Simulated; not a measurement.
# I2Co, a composed functional: a self-consistent calculation at fixed positions

Program: an electronic-structure code (development build), plane waves with its own PAW datasets. The cell is a known structure type with other elements put in, at an estimated volume. It was generated, and needn't be a real material.

## Input

Lengths are in Å, energies in eV and positions fractional. Keys for the starting density, mixing and convergence are left out.

```yaml
crystal:
  lattice:
    - [2.18851335, 3.79060906, 0.0]
    - [-2.18851335, 3.79060906, 0.0]
    - [0.0, 0.0, 6.57965955]
  atoms:
    - { symbol: I, position: [0.3333, 0.3334, 0.2] }
    - { symbol: I, position: [0.6667, 0.6666, 0.8] }
    - { symbol: Co, position: [0.0, 0.0, 0.0], spin: 3.0 }
kpoints:
  mp_grid: { grid: [5, 5, 3], shift: [0, 0, 0] }
magnetization:
  spin_polarized: true
scf:
  occupations: { method: fermi_dirac }
hamiltonian:
  pseudopotentials: { kind: paw }
  xc:
    exchange: pbe
    correlation: pbe
    exx: { coeff: 0.336, omega: 0.307 }
basis:
  ecutwfc: 420
```

## Result

- Free energy: -20163.8737 eV per cell, -6721.2912 eV per atom (its zero depends on the PAW datasets)
- Energy extrapolated to zero smearing: -20163.8737 eV per cell
- Valence electrons: 51
- k-points at the start of the run: 24
- Spin: collinear
- Total spin moment of the cell: about 3.0 μB

Electrons near each atom are the smooth valence density's integral over a sphere (radii in Å: I 1.40, Co 1.39). The spheres may overlap, only waves up to 11 Å⁻¹ are summed, and the values aren't ionic charges. The spin moments are the program's own, from other spheres that don't overlap.

| Atom | Electrons | Spin moment, μB |
|---|---|---|
| I 1 | 15.11 | 0.10 |
| I 2 | 15.11 | 0.10 |
| Co 3 | 15.82 | 2.71 |

Long-wave Fourier components of the smooth valence density, as its integral over the cell times exp(-iG·r), in electrons:

| h k l | d, Å | Re | Im |
|---|---|---|---|
| 0 0 1 | 6.580 | 24.9 | 0.00 |
| 0 1 0 | 3.791 | 1.59 | 0.00 |
| 1 0 0 | 3.791 | 1.60 | 0.00 |
| 1 1 0 | 3.791 | 1.60 | 0.00 |
| 0 0 2 | 3.290 | -4.52 | 0.00 |
| 0 1 1 | 3.284 | -8.42 | 0.00 |
| 0 1 -1 | 3.284 | 27.5 | 0.00 |
| 1 0 1 | 3.284 | -8.42 | 0.00 |
| 1 0 -1 | 3.284 | 27.5 | 0.00 |
| 1 1 1 | 3.284 | 27.5 | 0.00 |
| 1 1 -1 | 3.284 | -8.42 | 0.00 |
| 0 1 2 | 2.485 | 9.40 | 0.00 |
| 0 1 -2 | 2.485 | 26.6 | 0.00 |
| 1 0 2 | 2.485 | 9.39 | 0.00 |

This state isn't known to be the ground state.
